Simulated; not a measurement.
# Li2B2H8, PBE: a self-consistent calculation at fixed positions

Program: an electronic-structure code (development build), plane waves with its own PAW datasets. The cell is a slab in vacuum. It was generated, and needn't be a real material.

## Input

Lengths are in Å, energies in eV and positions fractional. Keys for the starting density, mixing and convergence are left out.

```yaml
crystal:
  lattice:
    - [8.2822, 0.0, 0.0]
    - [1.255376, -4.087259, 0.0]
    - [0.0, 0.0, 19.6374486]
  atoms:
    - { symbol: Li, position: [0.181479, 0.657188, 0.56715355] }
    - { symbol: Li, position: [0.643895, 0.951414, 0.53806726] }
    - { symbol: B, position: [0.634006, 0.479472, 0.46925674] }
    - { symbol: B, position: [0.108513, 0.701288, 0.43864118] }
    - { symbol: H, position: [0.508227, 0.479967, 0.49187725] }
    - { symbol: H, position: [0.976482, 0.783293, 0.46606923] }
    - { symbol: H, position: [0.640406, 0.270935, 0.43427996] }
    - { symbol: H, position: [0.167669, 0.487655, 0.45554146] }
    - { symbol: H, position: [0.738402, 0.391667, 0.50420598] }
    - { symbol: H, position: [0.163732, 0.86975, 0.45172985] }
    - { symbol: H, position: [0.649859, 0.67277, 0.43284646] }
    - { symbol: H, position: [0.295294, 0.127449, 0.55546207] }
kpoints:
  mp_grid: { grid: [3, 5, 1], shift: [0.5, 0.0, 0.0] }
magnetization:
  spin_polarized: false
scf:
  occupations: { method: fermi_dirac }
  lower_state_search: "off"
hamiltonian:
  pseudopotentials: { kind: paw }
  xc: pbe
efield:
  axis: 3
  dipole_correction: true
basis:
  ecutwfc: 420
```

## Result

- Free energy: -843.4421 eV per cell, -70.2868 eV per atom (its zero depends on the PAW datasets)
- Energy extrapolated to zero smearing: -843.4415 eV per cell
- Valence electrons: 20
- k-points at the start of the run: 8
- Spin: not polarised

Electrons near each atom are the smooth valence density's integral over a sphere (radii in Å: Li 1.40, B 1.15, H 0.66). The spheres may overlap, only waves up to 11 Å⁻¹ are summed, and the values aren't ionic charges.

| Atom | Electrons |
|---|---|
| Li 1 | 2.25 |
| Li 2 | 2.28 |
| B 3 | 4.08 |
| B 4 | 3.66 |
| H 5 | 0.83 |
| H 6 | 0.81 |
| H 7 | 0.84 |
| H 8 | 1.01 |
| H 9 | 0.88 |
| H 10 | 0.98 |
| H 11 | 0.82 |
| H 12 | 0.55 |

Long-wave Fourier components of the smooth valence density, as its integral over the cell times exp(-iG·r), in electrons:

| h k l | d, Å | Re | Im |
|---|---|---|---|
| 0 0 1 | 19.637 | -18.8 | -1.18 |
| 0 0 2 | 9.819 | 15.6 | 2.20 |
| 1 0 0 | 7.917 | -1.16 | 0.07 |
| 1 0 1 | 7.343 | 2.11 | -0.65 |
| 1 0 -1 | 7.343 | 0.28 | 0.06 |
| 0 0 3 | 6.546 | -11.1 | -2.90 |
| 1 0 2 | 6.163 | -2.83 | 1.59 |
| 1 0 -2 | 6.163 | 0.24 | 0.19 |
| 1 0 3 | 5.045 | 3.12 | -2.68 |
| 1 0 -3 | 5.045 | -0.24 | -0.65 |
| 0 0 4 | 4.909 | 6.19 | 3.18 |
| 1 0 4 | 4.172 | -2.94 | 3.72 |
| 1 0 -4 | 4.172 | -0.24 | 1.12 |
| 1 1 0 | 4.164 | 3.02 | 2.99 |

This state isn't known to be the ground state.
